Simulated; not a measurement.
# Nb16Ir16, r2SCAN: a self-consistent calculation at fixed positions

Program: an electronic-structure code (development build), plane waves with its own PAW datasets. The cell is strained, with displaced atoms. It was generated, and needn't be a real material.

## Input

Lengths are in Å, energies in eV and positions fractional. Keys for the starting density, mixing and convergence are left out.

```yaml
crystal:
  lattice:
    - [8.048496, -0.138127, -0.096192]
    - [-0.138127, 8.226839, 0.146346]
    - [-0.092179, 0.140241, 8.083791]
  atoms:
    - { symbol: Nb, position: [0.988788, 0.248867, 0.252873] }
    - { symbol: Nb, position: [0.990563, 0.251597, 0.762322] }
    - { symbol: Nb, position: [0.023643, 0.764547, 0.241398] }
    - { symbol: Nb, position: [0.002376, 0.755845, 0.757079] }
    - { symbol: Nb, position: [0.527012, 0.238723, 0.256944] }
    - { symbol: Nb, position: [0.503085, 0.252237, 0.755106] }
    - { symbol: Nb, position: [0.500709, 0.755057, 0.256945] }
    - { symbol: Nb, position: [0.509274, 0.763265, 0.746181] }
    - { symbol: Nb, position: [0.215548, 0.010476, 0.256292] }
    - { symbol: Nb, position: [0.246966, 0.000626, 0.75793] }
    - { symbol: Nb, position: [0.263992, 0.505291, 0.246306] }
    - { symbol: Nb, position: [0.243716, 0.47951, 0.731022] }
    - { symbol: Nb, position: [0.745508, 0.962819, 0.257468] }
    - { symbol: Nb, position: [0.739769, 0.992442, 0.738647] }
    - { symbol: Nb, position: [0.751034, 0.510771, 0.240343] }
    - { symbol: Nb, position: [0.734599, 0.488489, 0.726661] }
    - { symbol: Ir, position: [0.223712, 0.244473, 0.003751] }
    - { symbol: Ir, position: [0.229197, 0.213794, 0.516282] }
    - { symbol: Ir, position: [0.268161, 0.745954, 0.980067] }
    - { symbol: Ir, position: [0.257428, 0.735139, 0.484471] }
    - { symbol: Ir, position: [0.749894, 0.223165, 0.989835] }
    - { symbol: Ir, position: [0.731201, 0.220393, 0.487094] }
    - { symbol: Ir, position: [0.757122, 0.751881, 0.007192] }
    - { symbol: Ir, position: [0.754279, 0.753201, 0.524866] }
    - { symbol: Ir, position: [0.008695, 0.985223, 0.995666] }
    - { symbol: Ir, position: [0.013988, 0.021084, 0.488046] }
    - { symbol: Ir, position: [0.99825, 0.49761, 0.020276] }
    - { symbol: Ir, position: [0.988351, 0.503846, 0.472749] }
    - { symbol: Ir, position: [0.493665, 0.990767, 0.004669] }
    - { symbol: Ir, position: [0.505431, 0.016286, 0.510518] }
    - { symbol: Ir, position: [0.499823, 0.479716, 0.97904] }
    - { symbol: Ir, position: [0.507362, 0.501699, 0.526346] }
kpoints:
  mp_grid: { grid: [3, 3, 3], shift: [0.5, 0.5, 0.0] }
magnetization:
  spin_polarized: false
scf:
  occupations: { method: gaussian, width: 0.0409 }
  lower_state_search: "off"
hamiltonian:
  pseudopotentials: { kind: paw }
  xc: r2scan
basis:
  ecutwfc: 500
```

## Result

- Free energy: -264208.0070 eV per cell, -8256.5002 eV per atom (its zero depends on the PAW datasets)
- Energy extrapolated to zero smearing: -264207.9983 eV per cell
- Valence electrons: 480
- k-points at the start of the run: 14
- Spin: not polarised

Electrons near each atom are the smooth valence density's integral over a sphere (radii in Å: Nb 1.40, Ir 1.40). The spheres may overlap, only waves up to 11 Å⁻¹ are summed, and the values aren't ionic charges.

| Atom | Electrons |
|---|---|
| Nb 1 | 11.47 |
| Nb 2 | 11.43 |
| Nb 3 | 11.58 |
| Nb 4 | 11.33 |
| Nb 5 | 11.40 |
| Nb 6 | 11.56 |
| Nb 7 | 11.45 |
| Nb 8 | 11.47 |
| Nb 9 | 11.66 |
| Nb 10 | 11.52 |
| Nb 11 | 11.28 |
| Nb 12 | 11.33 |
| Nb 13 | 11.52 |
| Nb 14 | 11.59 |
| Nb 15 | 11.37 |
| Nb 16 | 11.55 |
| Ir 17 | 16.07 |
| Ir 18 | 16.31 |
| Ir 19 | 16.07 |
| Ir 20 | 16.06 |
| Ir 21 | 16.05 |
| Ir 22 | 16.30 |
| Ir 23 | 16.08 |
| Ir 24 | 16.16 |
| Ir 25 | 16.21 |
| Ir 26 | 16.38 |
| Ir 27 | 16.02 |
| Ir 28 | 16.01 |
| Ir 29 | 16.07 |
| Ir 30 | 16.27 |
| Ir 31 | 15.99 |
| Ir 32 | 16.18 |

Long-wave Fourier components of the smooth valence density, as the integral over the cell of the density times exp(-iG·r), in electrons:

| h k l | d, Å | Re | Im |
|---|---|---|---|
| 0 1 0 | 8.220 | 11.4 | -0.94 |
| 0 0 1 | 8.079 | -1.90 | 2.72 |
| 1 0 0 | 8.043 | 1.32 | 2.84 |
| 0 1 1 | 5.864 | 2.37 | 2.38 |
| 1 -1 0 | 5.847 | 2.84 | 1.89 |
| 1 0 -1 | 5.765 | 3.96 | 8.87 |
| 0 1 -1 | 5.665 | -4.79 | 3.04 |
| 1 1 0 | 5.655 | 2.27 | -2.97 |
| 1 0 1 | 5.637 | 4.36 | -15.1 |
| 1 -1 -1 | 4.831 | -1.02 | -7.31 |
| 1 1 1 | 4.650 | -0.58 | 1.78 |
| 1 -1 1 | 4.647 | 0.65 | 8.12 |
| 1 1 -1 | 4.616 | 0.54 | 0.69 |
| 0 2 0 | 4.110 | 0.55 | -7.93 |

This state isn't known to be the ground state.
